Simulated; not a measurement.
# H2Si4Mg2C2O6, PBE: a self-consistent calculation at fixed positions

Program: an electronic-structure code (development build), plane waves with its own PAW datasets. The cell is a stack of two films. It was generated, and needn't be a real material.

## Input

Lengths are in Å, energies in eV and positions fractional. Keys for the starting density, mixing and convergence are left out.

```yaml
crystal:
  lattice:
    - [5.639308, 0.011575, -0.003878]
    - [0.009388, 4.5658, 0.002525]
    - [-0.004739, 0.003805, 6.87617]
  atoms:
    - { symbol: H, position: [0.607354, 0.70977, 0.325883] }
    - { symbol: H, position: [0.107837, 0.948058, 0.328277] }
    - { symbol: Si, position: [0.920934, 0.693835, 0.069823] }
    - { symbol: Si, position: [0.762113, 0.197679, 0.192125] }
    - { symbol: Si, position: [0.256641, 0.456046, 0.193288] }
    - { symbol: Si, position: [0.421935, 0.948526, 0.063676] }
    - { symbol: Mg, position: [0.648284, 0.419882, 0.524758] }
    - { symbol: Mg, position: [0.153861, 0.915818, 0.518267] }
    - { symbol: C, position: [0.227262, 0.417955, 0.790141] }
    - { symbol: C, position: [0.727292, 0.910048, 0.792299] }
    - { symbol: O, position: [0.232874, 0.700586, 0.793277] }
    - { symbol: O, position: [0.143207, 0.280979, 0.939605] }
    - { symbol: O, position: [0.317225, 0.278488, 0.641102] }
    - { symbol: O, position: [0.730212, 0.640511, 0.780443] }
    - { symbol: O, position: [0.824513, 0.047596, 0.642799] }
    - { symbol: O, position: [0.62608, 0.065911, 0.932699] }
kpoints:
  mp_grid: { grid: [3, 4, 3], shift: [0.0, 0.5, 0.5] }
magnetization:
  spin_polarized: false
scf:
  occupations: { method: fermi_dirac }
  lower_state_search: "off"
hamiltonian:
  pseudopotentials: { kind: paw }
  xc: pbe
basis:
  ecutwfc: 420
```

## Result

- Free energy: -10319.3023 eV per cell, -644.9564 eV per atom (its zero depends on the PAW datasets)
- Energy extrapolated to zero smearing: -10319.2557 eV per cell
- Valence electrons: 82
- k-points at the start of the run: 18
- Spin: not polarised

Electrons near each atom are the smooth valence density's integral over a sphere (radii in Å: H 0.66, Si 1.40, Mg 1.40, C 1.06, O 0.95). The spheres may overlap, only waves up to 11 Å⁻¹ are summed, and the values aren't ionic charges.

| Atom | Electrons |
|---|---|
| H 1 | 0.58 |
| H 2 | 0.76 |
| Si 3 | 3.30 |
| Si 4 | 3.39 |
| Si 5 | 3.36 |
| Si 6 | 4.59 |
| Mg 7 | 9.25 |
| Mg 8 | 9.54 |
| C 9 | 5.85 |
| C 10 | 5.95 |
| O 11 | 5.96 |
| O 12 | 5.97 |
| O 13 | 5.97 |
| O 14 | 6.06 |
| O 15 | 5.94 |
| O 16 | 6.17 |

Long-wave Fourier components of the smooth valence density, as its integral over the cell times exp(-iG·r), in electrons:

| h k l | d, Å | Re | Im |
|---|---|---|---|
| 0 0 1 | 6.876 | -3.41 | 23.1 |
| 1 0 0 | 5.639 | -0.38 | -0.65 |
| 0 1 0 | 4.566 | 3.24 | -3.43 |
| 1 0 -1 | 4.363 | 0.08 | 0.06 |
| 1 0 1 | 4.357 | -0.39 | -1.02 |
| 0 1 1 | 3.806 | -0.77 | 0.21 |
| 0 1 -1 | 3.802 | 0.93 | 0.64 |
| 1 1 0 | 3.556 | 4.90 | 5.12 |
| 1 -1 0 | 3.541 | 5.92 | -3.21 |
| 0 0 2 | 3.438 | 4.86 | -2.79 |
| 1 1 -1 | 3.158 | -13.4 | 8.74 |
| 1 1 1 | 3.158 | -25.3 | 2.82 |
| 1 -1 -1 | 3.151 | -3.31 | 11.9 |
| 1 -1 1 | 3.146 | -12.0 | 22.0 |

This state isn't known to be the ground state.
